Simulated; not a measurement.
# Si2Pt2Th, PBE: a self-consistent calculation at fixed positions

Program: an electronic-structure code (development build), plane waves with its own PAW datasets. The cell is strained, with displaced atoms. It was generated, and needn't be a real material.

## Input

Lengths are in Å, energies in eV and positions fractional. Keys for the starting density, mixing and convergence are left out.

```yaml
crystal:
  lattice:
    - [0.080518, 4.298169, 0.011072]
    - [4.346345, 0.080518, -0.033582]
    - [2.252042, 2.176614, -5.199552]
  atoms:
    - { symbol: Si, position: [0.386439, 0.400993, 0.251008] }
    - { symbol: Si, position: [0.587594, 0.642025, 0.745505] }
    - { symbol: Pt, position: [0.738116, 0.281429, 0.490202] }
    - { symbol: Pt, position: [0.240867, 0.766649, 0.466161] }
    - { symbol: Th, position: [0.011898, 0.988022, 0.999039] }
kpoints:
  mp_grid: { grid: [5, 5, 4], shift: [0.5, 0.0, 0.5] }
magnetization:
  spin_polarized: false
scf:
  occupations: { method: methfessel_paxton, width: 0.207 }
  lower_state_search: "off"
hamiltonian:
  pseudopotentials: { kind: paw }
  xc: pbe
basis:
  ecutwfc: 420
```

## Result

- Free energy: -39555.9114 eV per cell, -7911.1823 eV per atom (its zero depends on the PAW datasets)
- Energy extrapolated to zero smearing: -39555.9099 eV per cell
- Valence electrons: 56
- k-points at the start of the run: 50
- Spin: not polarised

Electrons near each atom are the smooth valence density's integral over a sphere (radii in Å: Si 1.40, Pt 1.40, Th 1.40). The spheres may overlap, only waves up to 11 Å⁻¹ are summed, and the values aren't ionic charges.

| Atom | Electrons |
|---|---|
| Si 1 | 3.73 |
| Si 2 | 3.47 |
| Pt 3 | 17.13 |
| Pt 4 | 17.14 |
| Th 5 | 8.46 |

Long-wave Fourier components of the smooth valence density, as its integral over the cell times exp(-iG·r), in electrons:

| h k l | d, Å | Re | Im |
|---|---|---|---|
| 0 0 1 | 5.188 | -21.9 | -4.07 |
| 0 1 1 | 4.029 | 6.71 | 0.80 |
| 0 1 0 | 3.985 | 1.95 | 1.07 |
| 1 0 0 | 3.977 | 2.60 | -0.74 |
| 1 0 1 | 3.962 | 1.99 | -1.02 |
| 1 1 1 | 3.113 | -16.0 | -1.26 |
| 1 -1 0 | 2.999 | -15.5 | -4.81 |
| 0 1 2 | 2.726 | 0.26 | -0.36 |
| 1 0 -1 | 2.701 | 5.46 | -0.30 |
| 1 0 2 | 2.687 | 6.67 | 0.85 |
| 0 1 -1 | 2.686 | 3.31 | 0.24 |
| 1 1 2 | 2.678 | 21.2 | 3.65 |
| 1 1 0 | 2.661 | 22.2 | -1.63 |
| 1 -1 -1 | 2.613 | 21.4 | 1.12 |

This state isn't known to be the ground state.
